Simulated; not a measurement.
# Ho2Ni2Al8, PBE: a self-consistent calculation at fixed positions

Program: an electronic-structure code (development build), plane waves with its own PAW datasets. The cell is a known structure type with other elements put in, at an estimated volume. It was generated, and needn't be a real material.

## Input

Lengths are in Å, energies in eV and positions fractional. Keys for the starting density, mixing and convergence are left out.

```yaml
crystal:
  lattice:
    - [4.100884, 0.0, 0.0]
    - [2.050442, -7.802575, 0.0]
    - [0.0, 0.0, -6.619821]
  atoms:
    - { symbol: Ho, position: [0.38404, 0.23192, 0.75] }
    - { symbol: Ho, position: [0.61596, 0.76808, 0.25] }
    - { symbol: Ni, position: [0.72547, 0.54906, 0.75] }
    - { symbol: Ni, position: [0.27453, 0.45094, 0.25] }
    - { symbol: Al, position: [0.19004, 0.61992, 0.9473] }
    - { symbol: Al, position: [0.80996, 0.38008, 0.4473] }
    - { symbol: Al, position: [0.80996, 0.38008, 0.0527] }
    - { symbol: Al, position: [0.19004, 0.61992, 0.5527] }
    - { symbol: Al, position: [0.578, 0.844, 0.75] }
    - { symbol: Al, position: [0.422, 0.156, 0.25] }
    - { symbol: Al, position: [0.0, 0.0, 0.0] }
    - { symbol: Al, position: [0.0, 0.0, 0.5] }
kpoints:
  mp_grid: { grid: [5, 3, 3], shift: [0.0, 0.5, 0.5] }
magnetization:
  spin_polarized: false
scf:
  occupations: { method: methfessel_paxton, width: 0.1062 }
  lower_state_search: "off"
hamiltonian:
  pseudopotentials: { kind: paw }
  xc: pbe
basis:
  ecutwfc: 420
```

## Result

- Free energy: -38618.8954 eV per cell, -3218.2413 eV per atom (its zero depends on the PAW datasets)
- Energy extrapolated to zero smearing: -38618.8843 eV per cell
- Valence electrons: 102
- k-points at the start of the run: 16
- Spin: not polarised

Electrons near each atom are the smooth valence density's integral over a sphere (radii in Å: Ho 1.40, Ni 1.38, Al 1.40). The spheres may overlap, only waves up to 11 Å⁻¹ are summed, and the values aren't ionic charges.

| Atom | Electrons |
|---|---|
| Ho 1 | 19.01 |
| Ho 2 | 19.01 |
| Ni 3 | 18.04 |
| Ni 4 | 18.04 |
| Al 5 | 2.31 |
| Al 6 | 2.31 |
| Al 7 | 2.31 |
| Al 8 | 2.31 |
| Al 9 | 2.14 |
| Al 10 | 2.14 |
| Al 11 | 1.97 |
| Al 12 | 1.97 |

Long-wave Fourier components of the smooth valence density, as its integral over the cell times exp(-iG·r), in electrons:

| h k l | d, Å | Re | Im |
|---|---|---|---|
| 0 1 0 | 7.803 | -28.0 | 0.00 |
| 0 1 1 | 5.048 | 20.7 | 0.00 |
| 0 1 -1 | 5.048 | -20.7 | 0.00 |
| 1 0 0 | 3.966 | -26.4 | 0.00 |
| 1 1 0 | 3.966 | -26.4 | 0.00 |
| 0 2 0 | 3.901 | -4.29 | 0.00 |
| 1 0 1 | 3.402 | -8.82 | 0.00 |
| 1 0 -1 | 3.402 | 8.82 | 0.00 |
| 1 1 1 | 3.402 | 8.83 | 0.00 |
| 1 1 -1 | 3.402 | -8.83 | 0.00 |
| 0 2 1 | 3.361 | 22.9 | 0.00 |
| 0 2 -1 | 3.361 | -22.9 | 0.00 |
| 0 0 2 | 3.310 | -55.2 | 0.00 |
| 1 2 0 | 3.220 | 27.6 | 0.00 |

This state isn't known to be the ground state.
